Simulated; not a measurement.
# Rh2La2, LDA with spin-orbit coupling: a self-consistent calculation at fixed positions

Program: an electronic-structure code (development build), plane waves with its own PAW datasets. The cell is a known structure type with other elements put in, at an estimated volume. It was generated, and needn't be a real material.

## Input

Lengths are in Å, energies in eV and positions fractional. Keys for the starting density, mixing and convergence are left out.

```yaml
crystal:
  lattice:
    - [7.23791161, 0.0, 0.0]
    - [0.0, 3.6189558, 0.0]
    - [0.0, 0.0, 3.6189558]
  atoms:
    - { symbol: Rh, position: [0.25, 0.5, 0.5], spin: 1, spin_axis: [0.0, 0.0, 1.0] }
    - { symbol: Rh, position: [0.75, 0.5, 0.5], spin: 1, spin_axis: [0.0, 0.0, 1.0] }
    - { symbol: La, position: [0.0, 0.0, 0.0] }
    - { symbol: La, position: [0.5, 0.0, 0.0] }
kpoints:
  mp_grid: { grid: [3, 5, 5], shift: [0.5, 0.5, 0.5] }
magnetization:
  noncollinear: true
  spin_orbit: true
scf:
  occupations: { method: fermi_dirac }
hamiltonian:
  pseudopotentials: { kind: paw_fr }
  xc: lda
basis:
  ecutwfc: 420
```

## Result

- Free energy: -24725.3301 eV per cell, -6181.3325 eV per atom (its zero depends on the PAW datasets)
- Energy extrapolated to zero smearing: -24725.2821 eV per cell
- Valence electrons: 56
- k-points at the start of the run: 18
- Spin: spinor wavefunctions, with every site's spin moment under 0.01 μB

Electrons near each atom are the smooth valence density's integral over a sphere (radii in Å: Rh 1.40, La 1.40). The spheres may overlap, only waves up to 11 Å⁻¹ are summed, and the values aren't ionic charges.

| Atom | Electrons |
|---|---|
| Rh 1 | 16.17 |
| Rh 2 | 16.17 |
| La 3 | 8.28 |
| La 4 | 8.28 |

Long-wave Fourier components of the smooth valence density, as the integral over the cell of the density times exp(-iG·r), in electrons:

| h k l | d, Å | Re | Im |
|---|---|---|---|
| 2 0 0 | 3.619 | -14.1 | 0.00 |
| 0 0 1 | 3.619 | -14.1 | 0.00 |
| 0 1 0 | 3.619 | -14.1 | 0.00 |
| 2 0 1 | 2.559 | 24.2 | 0.00 |
| 2 0 -1 | 2.559 | 24.2 | 0.00 |
| 2 1 0 | 2.559 | 24.2 | 0.00 |
| 2 -1 0 | 2.559 | 24.2 | 0.00 |
| 0 1 1 | 2.559 | 24.2 | 0.00 |
| 0 1 -1 | 2.559 | 24.2 | 0.00 |
| 2 1 1 | 2.089 | -10.7 | 0.00 |
| 2 1 -1 | 2.089 | -10.7 | 0.00 |
| 2 -1 1 | 2.089 | -10.7 | 0.00 |
| 2 -1 -1 | 2.089 | -10.7 | 0.00 |
| 4 0 0 | 1.810 | 12.9 | 0.00 |

This state isn't known to be the ground state.
